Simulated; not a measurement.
# PtSi, r2SCAN: a self-consistent calculation at fixed positions

Program: an electronic-structure code (development build), plane waves with its own PAW datasets. The system is an isolated atom, molecule or cluster in a periodic box.

## Input

Lengths are in Å, energies in eV and positions fractional. Keys for the starting density, mixing and convergence are left out.

```yaml
crystal:
  lattice:
    - [13.603761, 0.0, 0.0]
    - [0.0, 12.154772, 0.0]
    - [0.0, 0.0, 11.203405]
  atoms:
    - { symbol: Pt, position: [0.383764, 0.13664, 0.931977] }
    - { symbol: Si, position: [0.565227, 0.050205, 0.826328] }
kpoints:
  mp_grid: { grid: [1, 1, 1], shift: [0.0, 0.0, 0.0] }
magnetization:
  spin_polarized: false
scf:
  occupations: { method: fermi_dirac }
  lower_state_search: "off"
hamiltonian:
  pseudopotentials: { kind: paw }
  xc: r2scan
basis:
  ecutwfc: 500
```

## Result

- Free energy: -13167.6311 eV per cell, -6583.8155 eV per atom (its zero depends on the PAW datasets)
- Energy extrapolated to zero smearing: -13167.5621 eV per cell
- Valence electrons: 22
- k-points at the start of the run: 1
- Spin: not polarised

Electrons near each atom are the smooth valence density's integral over a sphere (radii in Å: Pt 1.40, Si 1.40). The spheres may overlap, only waves up to 11 Å⁻¹ are summed, and the values aren't ionic charges.

| Atom | Electrons |
|---|---|
| Pt 1 | 16.55 |
| Si 2 | 2.46 |

Long-wave Fourier components of the smooth valence density, as its integral over the cell times exp(-iG·r), in electrons:

| h k l | d, Å | Re | Im |
|---|---|---|---|
| 1 0 0 | 13.604 | -16.5 | -10.4 |
| 0 1 0 | 12.155 | 14.8 | -14.4 |
| 0 0 1 | 11.203 | 17.5 | 10.3 |
| 1 1 0 | 9.064 | -19.4 | 4.38 |
| 1 -1 0 | 9.064 | -3.01 | -16.9 |
| 1 0 1 | 8.648 | -9.33 | -17.5 |
| 1 0 -1 | 8.648 | -16.6 | -1.82 |
| 0 1 1 | 8.238 | 17.6 | -4.79 |
| 0 1 -1 | 8.238 | 5.24 | -19.3 |
| 1 1 1 | 7.047 | -18.4 | -5.88 |
| 1 1 -1 | 7.047 | -13.2 | 11.6 |
| 1 -1 1 | 7.047 | 5.40 | -17.3 |
| 1 -1 -1 | 7.047 | -7.86 | -12.4 |
| 2 0 0 | 6.802 | 3.93 | 14.2 |

This state isn't known to be the ground state.
